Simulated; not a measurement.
# Au2I6Cs2, HSE06: a self-consistent calculation at fixed positions

Program: an electronic-structure code (development build), plane waves with its own PAW datasets. The cell matches entry 2006239 of the Crystallography Open Database, at 0.987 times its volume per atom.

## Input

Lengths are in Å, energies in eV and positions fractional. Keys for the starting density, mixing and convergence are left out.

```yaml
crystal:
  lattice:
    - [0.0, 8.247566, 0.0]
    - [8.247566, 0.0, 0.0]
    - [4.123783, 4.123783, -6.019409]
  atoms:
    - { symbol: Au, position: [0.0, 0.0, 0.0] }
    - { symbol: Au, position: [0.5, 0.5, 0.0] }
    - { symbol: I, position: [0.2258, 0.2258, 0.0] }
    - { symbol: I, position: [0.2258, 0.7742, 0.0] }
    - { symbol: I, position: [0.7742, 0.7742, 0.0] }
    - { symbol: I, position: [0.7742, 0.2258, 0.0] }
    - { symbol: I, position: [0.7139, 0.7139, 0.5722] }
    - { symbol: I, position: [0.2861, 0.2861, 0.4278] }
    - { symbol: Cs, position: [0.75, 0.25, 0.5] }
    - { symbol: Cs, position: [0.25, 0.75, 0.5] }
kpoints:
  mp_grid: { grid: [2, 2, 2], shift: [0, 0, 0] }
magnetization:
  spin_polarized: false
scf:
  occupations: { method: fermi_dirac }
hamiltonian:
  pseudopotentials: { kind: paw }
  xc: hse06
basis:
  ecutwfc: 420
```

## Result

The hybrid ran on the mesh above. Its free energy and density were then corrected to a 3×3×3 mesh, by adding the change that a PBE run showed between the two meshes.

- Free energy: -82768.9215 eV per cell, -8276.8922 eV per atom (its zero depends on the PAW datasets)
- Valence electrons: 158
- k-points at the start of the run: 4
- Spin: not polarised

Electrons near each atom are the smooth valence density's integral over a sphere (radii in Å: Au 1.40, I 1.40, Cs 1.40). The spheres may overlap, only waves up to 11 Å⁻¹ are summed, and the values aren't ionic charges.

| Atom | Electrons |
|---|---|
| Au 1 | 17.92 |
| Au 2 | 17.87 |
| I 3 | 15.11 |
| I 4 | 15.11 |
| I 5 | 15.11 |
| I 6 | 15.11 |
| I 7 | 15.15 |
| I 8 | 15.15 |
| Cs 9 | 6.67 |
| Cs 10 | 6.67 |

Long-wave Fourier components of the smooth valence density, as its integral over the cell times exp(-iG·r), in electrons:

| h k l | d, Å | Re | Im |
|---|---|---|---|
| 0 1 0 | 6.804 | 2.30 | 0.00 |
| 0 1 1 | 6.804 | 2.30 | 0.00 |
| 1 0 0 | 6.804 | 2.30 | 0.00 |
| 1 0 1 | 6.804 | 2.30 | 0.00 |
| 0 0 1 | 6.019 | 52.5 | 0.00 |
| 1 1 1 | 5.832 | 50.6 | 0.00 |
| 1 -1 0 | 5.832 | 50.6 | 0.00 |
| 1 1 0 | 4.189 | 17.0 | 0.00 |
| 1 1 2 | 4.189 | 17.0 | 0.00 |
| 1 -1 1 | 4.189 | 17.0 | 0.00 |
| 1 -1 -1 | 4.189 | 17.0 | 0.00 |
| 0 2 1 | 4.124 | 15.5 | 0.00 |
| 2 0 1 | 4.124 | 15.5 | 0.00 |
| 0 1 2 | 3.608 | 21.7 | 0.00 |

This state isn't known to be the ground state.
